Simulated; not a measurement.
# Si6Ag4Li6, r2SCAN: a self-consistent calculation at fixed positions

Program: an electronic-structure code (development build), plane waves with its own PAW datasets. The cell is a known structure type with other elements put in, at an estimated volume, with no exact symmetry. It was generated, and needn't be a real material.

## Input

Lengths are in Å, energies in eV and positions fractional. Keys for the starting density, mixing and convergence are left out.

```yaml
crystal:
  lattice:
    - [6.26292675, -0.00461056, 0.0018278]
    - [-0.00461056, 6.18804679, 0.03104826]
    - [0.00186024, 0.03160684, 6.27305619]
  atoms:
    - { symbol: Si, position: [0.263909, 0.214212, 0.251696] }
    - { symbol: Si, position: [0.261223, 0.257805, 0.759522] }
    - { symbol: Si, position: [0.756652, 0.819356, 0.714381] }
    - { symbol: Si, position: [0.733051, 0.723654, 0.223149] }
    - { symbol: Ag, position: [0.015378, 0.96853, 0.00385] }
    - { symbol: Ag, position: [0.444736, 0.027884, 0.535675] }
    - { symbol: Ag, position: [0.502086, 0.475651, 0.007119] }
    - { symbol: Ag, position: [0.9892, 0.527975, 0.443305] }
    - { symbol: Li, position: [0.998663, 0.007906, 0.501006] }
    - { symbol: Li, position: [0.485182, 0.992668, 0.020365] }
    - { symbol: Li, position: [0.475045, 0.500623, 0.548475] }
    - { symbol: Li, position: [0.008012, 0.458032, 0.988591] }
    - { symbol: Si, position: [0.220522, 0.738729, 0.258135] }
    - { symbol: Si, position: [0.75096, 0.240172, 0.774205] }
    - { symbol: Li, position: [0.746285, 0.244309, 0.238394] }
    - { symbol: Li, position: [0.315944, 0.734229, 0.766764] }
kpoints:
  mp_grid: { grid: [3, 3, 3], shift: [0.0, 0.5, 0.0] }
magnetization:
  spin_polarized: false
scf:
  occupations: { method: fermi_dirac }
  lower_state_search: "off"
hamiltonian:
  pseudopotentials: { kind: paw }
  xc: r2scan
basis:
  ecutwfc: 500
```

## Result

- Free energy: -35478.7610 eV per cell, -2217.4226 eV per atom (its zero depends on the PAW datasets)
- Energy extrapolated to zero smearing: -35478.7044 eV per cell
- Valence electrons: 118
- k-points at the start of the run: 14
- Spin: not polarised

Electrons near each atom are the smooth valence density's integral over a sphere (radii in Å: Si 1.40, Ag 1.40, Li 1.40). The spheres may overlap, only waves up to 11 Å⁻¹ are summed, and the values aren't ionic charges.

| Atom | Electrons |
|---|---|
| Si 1 | 3.29 |
| Si 2 | 3.37 |
| Si 3 | 3.20 |
| Si 4 | 3.22 |
| Ag 5 | 18.27 |
| Ag 6 | 18.41 |
| Ag 7 | 18.30 |
| Ag 8 | 18.31 |
| Li 9 | 2.98 |
| Li 10 | 2.98 |
| Li 11 | 2.86 |
| Li 12 | 2.88 |
| Si 13 | 3.39 |
| Si 14 | 3.19 |
| Li 15 | 2.76 |
| Li 16 | 2.90 |

Long-wave Fourier components of the smooth valence density, as its integral over the cell times exp(-iG·r), in electrons:

| h k l | d, Å | Re | Im |
|---|---|---|---|
| 0 0 1 | 6.273 | 2.34 | -2.77 |
| 1 0 0 | 6.263 | -0.24 | -6.56 |
| 0 1 0 | 6.188 | 1.05 | -0.14 |
| 1 0 1 | 4.433 | 0.80 | -6.40 |
| 1 0 -1 | 4.431 | -2.18 | 12.5 |
| 0 1 1 | 4.428 | 0.75 | 8.41 |
| 1 -1 0 | 4.405 | 1.74 | -16.4 |
| 1 1 0 | 4.399 | 0.34 | 2.67 |
| 0 1 -1 | 4.383 | -2.71 | -8.73 |
| 1 -1 -1 | 3.616 | 46.5 | 1.63 |
| 1 1 1 | 3.614 | 48.1 | 4.78 |
| 1 -1 1 | 3.594 | 41.4 | 5.88 |
| 1 1 -1 | 3.589 | 46.7 | 1.41 |
| 0 0 2 | 3.136 | 44.0 | -0.48 |

This state isn't known to be the ground state.
